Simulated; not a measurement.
# Ga4Cu2, HSE06: a self-consistent calculation at fixed positions

Program: an electronic-structure code (development build), plane waves with its own PAW datasets. The cell is strained, with displaced atoms. It was generated, and needn't be a real material.

## Input

Lengths are in Å, energies in eV and positions fractional. Keys for the starting density, mixing and convergence are left out.

```yaml
crystal:
  lattice:
    - [5.605106, -0.002115, 0.04324]
    - [-0.001057, 2.829756, 0.00031]
    - [0.044607, 0.000639, 5.479401]
  atoms:
    - { symbol: Ga, position: [0.244259, 0.534274, 0.316697] }
    - { symbol: Ga, position: [0.756197, 0.525085, 0.298272] }
    - { symbol: Ga, position: [0.249063, 0.466607, 0.721663] }
    - { symbol: Ga, position: [0.767742, 0.415649, 0.688345] }
    - { symbol: Cu, position: [0.007603, 0.9977, 0.000134], spin: 1.0 }
    - { symbol: Cu, position: [0.524451, 0.981634, 0.961235], spin: 1.0 }
kpoints:
  mp_grid: { grid: [2, 4, 2], shift: [0, 0, 0] }
magnetization:
  spin_polarized: true
scf:
  occupations: { method: fermi_dirac, width: 0.0626 }
hamiltonian:
  pseudopotentials: { kind: paw }
  xc: hse06
basis:
  ecutwfc: 420
```

## Result

The hybrid ran on the mesh above. Its free energy and density were then corrected to a 3×6×4 mesh, by adding the change that a PBE run showed between the two meshes.

- Free energy: -28381.6058 eV per cell, -4730.2676 eV per atom (its zero depends on the PAW datasets)
- Valence electrons: 90
- k-points at the start of the run: 12
- Spin: collinear, with every site's spin moment under 0.01 μB

Electrons near each atom are the smooth valence density's integral over a sphere (radii in Å: Ga 1.40, Cu 1.40). The spheres may overlap, only waves up to 11 Å⁻¹ are summed, and the values aren't ionic charges.

| Atom | Electrons |
|---|---|
| Ga 1 | 12.15 |
| Ga 2 | 12.31 |
| Ga 3 | 12.38 |
| Ga 4 | 12.38 |
| Cu 5 | 18.89 |
| Cu 6 | 18.78 |

Long-wave Fourier components of the smooth valence density, as its integral over the cell times exp(-iG·r), in electrons:

| h k l | d, Å | Re | Im |
|---|---|---|---|
| 1 0 0 | 5.605 | 2.38 | 1.77 |
| 0 0 1 | 5.479 | 19.9 | 4.68 |
| 1 0 1 | 3.949 | 0.43 | -2.78 |
| 1 0 -1 | 3.887 | -0.56 | 4.17 |
| 0 1 0 | 2.830 | -5.12 | -1.19 |
| 2 0 0 | 2.802 | -7.12 | -3.77 |
| 0 0 2 | 2.739 | -0.62 | 8.84 |
| 1 -1 0 | 2.527 | -3.87 | 3.99 |
| 1 1 0 | 2.525 | 1.43 | 0.60 |
| 0 1 1 | 2.514 | 44.0 | 6.24 |
| 0 1 -1 | 2.514 | 28.0 | -1.33 |
| 2 0 1 | 2.511 | 35.3 | -2.97 |
| 2 0 -1 | 2.479 | 36.1 | -8.60 |
| 1 0 2 | 2.477 | 3.76 | -4.63 |

This state isn't known to be the ground state.
